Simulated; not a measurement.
# GeI2, r2SCAN with spin-orbit coupling: a self-consistent calculation at fixed positions

Program: an electronic-structure code (development build), plane waves with its own PAW datasets. The cell is strained, with displaced atoms. It was generated, and needn't be a real material.

## Input

Lengths are in Å, energies in eV and positions fractional. Keys for the starting density, mixing and convergence are left out.

```yaml
crystal:
  lattice:
    - [2.075875, 3.586843, 0.080418]
    - [-2.085276, 3.592271, -0.018472]
    - [0.160187, 0.057934, 6.697265]
  atoms:
    - { symbol: Ge, position: [0.992815, 0.004703, 0.998139] }
    - { symbol: I, position: [0.333783, 0.318398, 0.269296] }
    - { symbol: I, position: [0.332115, 0.314647, 0.742924] }
kpoints:
  mp_grid: { grid: [5, 5, 3], shift: [0.0, 0.0, 0.5] }
magnetization:
  noncollinear: true
  spin_orbit: true
scf:
  occupations: { method: fermi_dirac }
hamiltonian:
  pseudopotentials: { kind: paw_fr }
  xc: r2scan
basis:
  ecutwfc: 500
```

## Result

- Free energy: -19331.9722 eV per cell, -6443.9907 eV per atom (its zero depends on the PAW datasets)
- Energy extrapolated to zero smearing: -19331.9721 eV per cell
- Valence electrons: 48
- k-points at the start of the run: 38
- Spin: spinor wavefunctions, with every site's spin moment under 0.01 μB

Electrons near each atom are the smooth valence density's integral over a sphere (radii in Å: Ge 1.40, I 1.40). The spheres may overlap, only waves up to 11 Å⁻¹ are summed, and the values aren't ionic charges.

| Atom | Electrons |
|---|---|
| Ge 1 | 12.51 |
| I 2 | 15.12 |
| I 3 | 15.11 |

Long-wave Fourier components of the smooth valence density, as the integral over the cell of the density times exp(-iG·r), in electrons:

| h k l | d, Å | Re | Im |
|---|---|---|---|
| 0 0 1 | 6.691 | 10.1 | 0.21 |
| 0 1 0 | 3.603 | 1.06 | -21.6 |
| 1 0 0 | 3.593 | -1.09 | -19.7 |
| 1 1 0 | 3.589 | -3.23 | 18.9 |
| 0 0 2 | 3.345 | -11.6 | 1.91 |
| 1 0 1 | 3.233 | 10.9 | 2.11 |
| 0 1 -1 | 3.216 | 10.5 | 0.95 |
| 1 1 1 | 3.186 | 11.1 | -1.42 |
| 1 1 -1 | 3.140 | 10.7 | -0.97 |
| 0 1 1 | 3.130 | 10.7 | 1.54 |
| 1 0 -1 | 3.101 | 10.5 | 1.68 |
| 1 0 2 | 2.512 | 18.0 | 14.4 |
| 0 1 -2 | 2.492 | 14.2 | 15.2 |
| 1 1 2 | 2.469 | 17.2 | -13.6 |

This state isn't known to be the ground state.
